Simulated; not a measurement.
# Ta6Au2, a composed functional: a self-consistent calculation at fixed positions

Program: an electronic-structure code (development build), plane waves with its own PAW datasets. The cell is disordered. It was generated, and needn't be a real material.

## Input

Lengths are in Å, energies in eV and positions fractional. Keys for the starting density, mixing and convergence are left out.

```yaml
crystal:
  lattice:
    - [4.808123, 0.642615, -0.230676]
    - [0.763354, 6.321148, -0.372404]
    - [-0.648017, 0.694069, 5.100705]
  atoms:
    - { symbol: Ta, position: [0.011656, 0.967037, 0.165385] }
    - { symbol: Ta, position: [0.714054, 0.324429, 0.364699] }
    - { symbol: Ta, position: [0.573943, 0.755524, 0.145515] }
    - { symbol: Ta, position: [0.041206, 0.597613, 0.90383] }
    - { symbol: Ta, position: [0.165511, 0.518369, 0.430939] }
    - { symbol: Ta, position: [0.239905, 0.040963, 0.696517] }
    - { symbol: Au, position: [0.755353, 0.933443, 0.573698] }
    - { symbol: Au, position: [0.607883, 0.379457, 0.836553] }
kpoints:
  mp_grid: { grid: [4, 3, 4], shift: [0.0, 0.0, 0.0] }
magnetization:
  spin_polarized: false
scf:
  occupations: { method: fermi_dirac }
  lower_state_search: "off"
hamiltonian:
  pseudopotentials: { kind: paw }
  xc:
    exchange: { pbe: { weight: 1.0, kappa: 0.791, mu: 0.2237 } }
    correlation: lda
basis:
  ecutwfc: 420
```

## Result

- Free energy: -86626.5075 eV per cell, -10828.3134 eV per atom (its zero depends on the PAW datasets)
- Energy extrapolated to zero smearing: -86626.3675 eV per cell
- Valence electrons: 116
- k-points at the start of the run: 26
- Spin: not polarised

Electrons near each atom are the smooth valence density's integral over a sphere (radii in Å: Ta 1.40, Au 1.40). The spheres may overlap, only waves up to 11 Å⁻¹ are summed, and the values aren't ionic charges.

| Atom | Electrons |
|---|---|
| Ta 1 | 11.49 |
| Ta 2 | 11.54 |
| Ta 3 | 11.41 |
| Ta 4 | 11.42 |
| Ta 5 | 11.47 |
| Ta 6 | 11.24 |
| Au 7 | 18.39 |
| Au 8 | 18.18 |

Long-wave Fourier components of the smooth valence density, as its integral over the cell times exp(-iG·r), in electrons:

| h k l | d, Å | Re | Im |
|---|---|---|---|
| 0 1 0 | 6.138 | 0.04 | 3.46 |
| 0 0 1 | 5.100 | -5.54 | 7.33 |
| 1 0 0 | 4.628 | 2.16 | 17.5 |
| 1 1 0 | 4.281 | 11.4 | 12.3 |
| 0 1 1 | 4.138 | -2.59 | 5.08 |
| 1 0 -1 | 3.768 | -3.34 | 1.86 |
| 0 1 -1 | 3.738 | -18.1 | 4.86 |
| 1 1 -1 | 3.432 | 12.5 | -8.54 |
| 1 -1 0 | 3.299 | 2.69 | -4.95 |
| 1 0 1 | 3.164 | -2.19 | -8.75 |
| 1 1 1 | 3.144 | 1.63 | -13.5 |
| 0 2 0 | 3.069 | 18.9 | 18.2 |
| 1 -1 -1 | 3.029 | -12.4 | -14.7 |
| 1 2 0 | 2.942 | -8.91 | -24.9 |

This state isn't known to be the ground state.
